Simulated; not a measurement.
# W2Rh6, PBE: a self-consistent calculation at fixed positions

Program: an electronic-structure code (development build), plane waves with its own PAW datasets. The cell matches entry 1523678 of the Crystallography Open Database, at 1.030 times its volume per atom.

## Input

Lengths are in Å, energies in eV and positions fractional. Keys for the starting density, mixing and convergence are left out.

```yaml
crystal:
  lattice:
    - [5.506326, 0.0, 0.0]
    - [-2.753163, 4.768622, 0.0]
    - [0.0, 0.0, 4.39254]
  atoms:
    - { symbol: W, position: [0.3333, 0.6667, 0.25] }
    - { symbol: W, position: [0.6666, 0.3333, 0.75] }
    - { symbol: Rh, position: [0.833, 0.666, 0.25] }
    - { symbol: Rh, position: [0.167, 0.833, 0.75] }
    - { symbol: Rh, position: [0.334, 0.167, 0.25] }
    - { symbol: Rh, position: [0.167, 0.334, 0.75] }
    - { symbol: Rh, position: [0.833, 0.167, 0.25] }
    - { symbol: Rh, position: [0.666, 0.833, 0.75] }
kpoints:
  mp_grid: { grid: [4, 4, 4], shift: [0.0, 0.0, 0.5] }
magnetization:
  spin_polarized: false
scf:
  occupations: { method: fermi_dirac }
  lower_state_search: "off"
hamiltonian:
  pseudopotentials: { kind: paw }
  xc: pbe
basis:
  ecutwfc: 420
```

## Result

- Free energy: -59189.3511 eV per cell, -7398.6689 eV per atom (its zero depends on the PAW datasets)
- Energy extrapolated to zero smearing: -59189.2566 eV per cell
- Valence electrons: 130
- k-points at the start of the run: 14
- Spin: not polarised

Electrons near each atom are the smooth valence density's integral over a sphere (radii in Å: W 1.40, Rh 1.40). The spheres may overlap, only waves up to 11 Å⁻¹ are summed, and the values aren't ionic charges.

| Atom | Electrons |
|---|---|
| W 1 | 12.43 |
| W 2 | 12.43 |
| Rh 3 | 16.49 |
| Rh 4 | 16.50 |
| Rh 5 | 16.50 |
| Rh 6 | 16.49 |
| Rh 7 | 16.50 |
| Rh 8 | 16.50 |

Long-wave Fourier components of the smooth valence density, as its integral over the cell times exp(-iG·r), in electrons:

| h k l | d, Å | Re | Im |
|---|---|---|---|
| 0 1 0 | 4.769 | 3.20 | 0.00 |
| 1 0 0 | 4.769 | 3.19 | 0.00 |
| 1 -1 0 | 4.769 | 3.19 | 0.00 |
| 0 1 1 | 3.231 | -6.12 | 0.00 |
| 0 1 -1 | 3.231 | 6.12 | 0.00 |
| 1 0 1 | 3.231 | 6.12 | 0.00 |
| 1 0 -1 | 3.231 | -6.12 | 0.00 |
| 1 -1 1 | 3.231 | -6.12 | 0.00 |
| 1 -1 -1 | 3.231 | 6.12 | 0.00 |
| 1 1 0 | 2.753 | -6.67 | 0.00 |
| 1 -2 0 | 2.753 | -6.67 | 0.00 |
| 2 -1 0 | 2.753 | -6.67 | 0.01 |
| 0 2 0 | 2.384 | -30.6 | 0.00 |
| 2 0 0 | 2.384 | -30.6 | 0.00 |

This state isn't known to be the ground state.
